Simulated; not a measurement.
# Ge3CdTe4, a composed functional: a self-consistent calculation at fixed positions

Program: an electronic-structure code (development build), plane waves with its own PAW datasets. The cell is a known structure type with other elements put in, then strained and with its atoms displaced. It was generated, and needn't be a real material.

## Input

Lengths are in Å, energies in eV and positions fractional. Keys for the starting density, mixing and convergence are left out.

```yaml
crystal:
  lattice:
    - [-4.156608, 3.987066, 3.495015]
    - [4.227853, -4.109371, 3.720959]
    - [4.111432, 4.064194, -3.63779]
  atoms:
    - { symbol: Ge, position: [0.489637, 0.011171, 0.504768] }
    - { symbol: Ge, position: [0.963624, 0.459606, 0.465579] }
    - { symbol: Cd, position: [0.535557, 0.526797, 0.028468] }
    - { symbol: Ge, position: [0.987623, 0.0089, 0.01755] }
    - { symbol: Te, position: [0.441002, 0.38929, 0.391762] }
    - { symbol: Te, position: [0.61888, 0.93054, 0.995342] }
    - { symbol: Te, position: [0.037188, 0.024608, 0.629837] }
    - { symbol: Te, position: [0.933786, 0.574043, 0.955374] }
kpoints:
  mp_grid: { grid: [4, 3, 3], shift: [0.5, 0.5, 0.0] }
magnetization:
  spin_polarized: false
scf:
  occupations: { method: fermi_dirac }
  lower_state_search: "off"
hamiltonian:
  pseudopotentials: { kind: paw }
  xc:
    exchange: { pbe: { weight: 1.0, kappa: 0.574, mu: 0.1236 } }
    correlation: pbe
basis:
  ecutwfc: 420
```

## Result

- Free energy: -48466.0115 eV per cell, -6058.2514 eV per atom (its zero depends on the PAW datasets)
- Energy extrapolated to zero smearing: -48465.9425 eV per cell
- Valence electrons: 126
- k-points at the start of the run: 18
- Spin: not polarised

Electrons near each atom are the smooth valence density's integral over a sphere (radii in Å: Ge 1.40, Cd 1.40, Te 1.40). The spheres may overlap, only waves up to 11 Å⁻¹ are summed, and the values aren't ionic charges.

| Atom | Electrons |
|---|---|
| Ge 1 | 12.30 |
| Ge 2 | 12.28 |
| Cd 3 | 18.71 |
| Ge 4 | 13.09 |
| Te 5 | 13.99 |
| Te 6 | 14.28 |
| Te 7 | 13.94 |
| Te 8 | 14.02 |

Long-wave Fourier components of the smooth valence density, as its integral over the cell times exp(-iG·r), in electrons:

| h k l | d, Å | Re | Im |
|---|---|---|---|
| 1 -1 0 | 5.821 | 18.0 | -4.01 |
| 0 0 1 | 5.760 | 12.1 | -1.25 |
| 0 1 0 | 5.508 | -1.53 | -0.64 |
| 0 1 -1 | 5.465 | -0.07 | 7.73 |
| 1 0 -1 | 5.402 | -0.25 | 3.77 |
| 1 0 0 | 5.281 | -2.15 | 13.1 |
| 1 -1 -1 | 4.169 | 19.6 | 10.2 |
| 1 -1 1 | 4.024 | 20.7 | 4.81 |
| 1 1 -1 | 3.606 | 5.27 | -0.18 |
| 1 -2 0 | 3.350 | 3.20 | 25.1 |
| 1 -2 1 | 3.302 | -2.53 | 27.8 |
| 0 1 1 | 3.284 | -9.06 | 33.3 |
| 1 0 -2 | 3.280 | -5.35 | 22.0 |
| 2 -1 -1 | 3.260 | -14.1 | -26.4 |

This state isn't known to be the ground state.
